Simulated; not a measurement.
# Cu2O2Cl2, r2SCAN +U: a self-consistent calculation at fixed positions

Program: an electronic-structure code (development build), plane waves with its own PAW datasets. The cell is a known structure type with other elements put in, then strained and with its atoms displaced. It was generated, and needn't be a real material.

## Input

Lengths are in Å, energies in eV and positions fractional. Keys for the starting density, mixing and convergence are left out.

```yaml
crystal:
  lattice:
    - [3.618077, -0.018529, -0.068283]
    - [-0.018529, 3.583211, 0.025505]
    - [-0.125363, 0.046825, 6.462056]
  atoms:
    - { symbol: Cu, position: [0.255201, 0.264654, 0.158961] }
    - { symbol: Cu, position: [0.746558, 0.758009, 0.837781] }
    - { symbol: O, position: [0.744868, 0.261179, 0.00113] }
    - { symbol: O, position: [0.254432, 0.728203, 0.997702] }
    - { symbol: Cl, position: [0.227345, 0.247244, 0.637625] }
    - { symbol: Cl, position: [0.748008, 0.764924, 0.370642] }
kpoints:
  mp_grid: { grid: [5, 5, 3], shift: [0.5, 0.0, 0.0] }
magnetization:
  spin_polarized: false
scf:
  occupations: { method: fermi_dirac }
  lower_state_search: "off"
hamiltonian:
  pseudopotentials: { kind: paw }
  xc: r2scan
  hubbard:
    projectors: all-electron-ortho-atomic
    sites: [{ species: Cu, l: d, u_eff: 1.85 }]
basis:
  ecutwfc: 500
```

## Result

- Free energy: -16560.6432 eV per cell, -2760.1072 eV per atom (its zero depends on the PAW datasets)
- Energy extrapolated to zero smearing: -16560.5332 eV per cell
- Valence electrons: 64
- k-points at the start of the run: 38
- Spin: not polarised

Electrons near each atom are the smooth valence density's integral over a sphere (radii in Å: Cu 1.40, O 0.95, Cl 1.28). The spheres may overlap, only waves up to 11 Å⁻¹ are summed, and the values aren't ionic charges.

| Atom | Electrons |
|---|---|
| Cu 1 | 18.44 |
| Cu 2 | 18.38 |
| O 3 | 5.50 |
| O 4 | 5.50 |
| Cl 5 | 6.09 |
| Cl 6 | 6.09 |

Eigenvalues of the Hubbard occupation matrices (for one spin):

- Cu 1 3d: 0.79 0.96 0.96 0.99 0.99
- Cu 2 3d: 0.81 0.95 0.95 0.99 0.99

Long-wave Fourier components of the smooth valence density, as its integral over the cell times exp(-iG·r), in electrons:

| h k l | d, Å | Re | Im |
|---|---|---|---|
| 0 0 1 | 6.458 | 22.0 | 0.44 |
| 1 0 0 | 3.616 | -0.58 | 0.06 |
| 0 1 0 | 3.583 | -1.17 | 0.00 |
| 0 0 2 | 3.229 | -4.46 | -0.14 |
| 1 0 -1 | 3.208 | 18.4 | -1.01 |
| 0 1 1 | 3.152 | -21.0 | 1.17 |
| 0 1 -1 | 3.114 | 17.8 | -1.95 |
| 1 0 1 | 3.105 | -20.2 | 0.15 |
| 1 -1 0 | 2.558 | 24.2 | 2.61 |
| 1 1 0 | 2.533 | -23.9 | 2.13 |
| 1 0 -2 | 2.455 | 28.2 | 0.00 |
| 0 1 2 | 2.416 | -28.7 | 1.54 |
| 1 -1 -1 | 2.409 | 3.63 | 0.58 |
| 0 1 -2 | 2.382 | 27.3 | -2.09 |

This state isn't known to be the ground state.
